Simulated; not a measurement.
# TmCl2, r2SCAN: a self-consistent calculation at fixed positions

Program: an electronic-structure code (development build), plane waves with its own PAW datasets. The cell is a known structure type with other elements put in, at an estimated volume. It was generated, and needn't be a real material.

## Input

Lengths are in Å, energies in eV and positions fractional. Keys for the starting density, mixing and convergence are left out.

```yaml
crystal:
  lattice:
    - [0.0, 3.30723034, 3.30723034]
    - [3.30723034, 0.0, 3.30723034]
    - [3.30723034, 3.30723034, 0.0]
  atoms:
    - { symbol: Tm, position: [0.0, 0.0, 0.0], spin: 1.0 }
    - { symbol: Cl, position: [0.25, 0.25, 0.25] }
    - { symbol: Cl, position: [0.75, 0.75, 0.75] }
kpoints:
  mp_grid: { grid: [5, 5, 5], shift: [0.0, 0.0, 0.0] }
magnetization:
  spin_polarized: true
scf:
  occupations: { method: fermi_dirac }
hamiltonian:
  pseudopotentials: { kind: paw }
  xc: r2scan
basis:
  ecutwfc: 500
```

## Result

- Free energy: -15097.4348 eV per cell, -5032.4783 eV per atom (its zero depends on the PAW datasets)
- Energy extrapolated to zero smearing: -15097.4198 eV per cell
- Valence electrons: 37
- k-points at the start of the run: 10
- Spin: collinear
- Total spin moment of the cell: about 1.0 μB

Electrons near each atom are the smooth valence density's integral over a sphere (radii in Å: Tm 1.40, Cl 1.28). The spheres may overlap, only waves up to 11 Å⁻¹ are summed, and the values aren't ionic charges. The spin moments are the program's own, from other spheres that don't overlap.

| Atom | Electrons | Spin moment, μB |
|---|---|---|
| Tm 1 | 20.85 | 1.07 |
| Cl 2 | 6.31 | 0.00 |
| Cl 3 | 6.31 | 0.00 |

Long-wave Fourier components of the smooth valence density, as the integral over the cell of the density times exp(-iG·r), in electrons:

| h k l | d, Å | Re | Im |
|---|---|---|---|
| 0 0 1 | 3.819 | 17.8 | 0.00 |
| 0 1 0 | 3.819 | 17.8 | 0.00 |
| 1 0 0 | 3.819 | 17.8 | 0.00 |
| 1 1 1 | 3.819 | 17.8 | 0.00 |
| 0 1 1 | 3.307 | 8.65 | 0.00 |
| 1 0 1 | 3.307 | 8.65 | 0.00 |
| 1 1 0 | 3.307 | 8.65 | 0.00 |
| 1 2 1 | 2.339 | 18.0 | 0.00 |
| 2 1 1 | 2.339 | 18.0 | 0.00 |
| 0 1 -1 | 2.339 | 18.0 | 0.00 |
| 1 0 -1 | 2.339 | 18.0 | 0.00 |
| 1 1 2 | 2.339 | 18.0 | 0.00 |
| 1 -1 0 | 2.339 | 18.0 | 0.00 |
| 1 1 -1 | 1.994 | 11.7 | 0.00 |

This state isn't known to be the ground state. An open f shell has many self-consistent states, and a run often ends in a higher one.
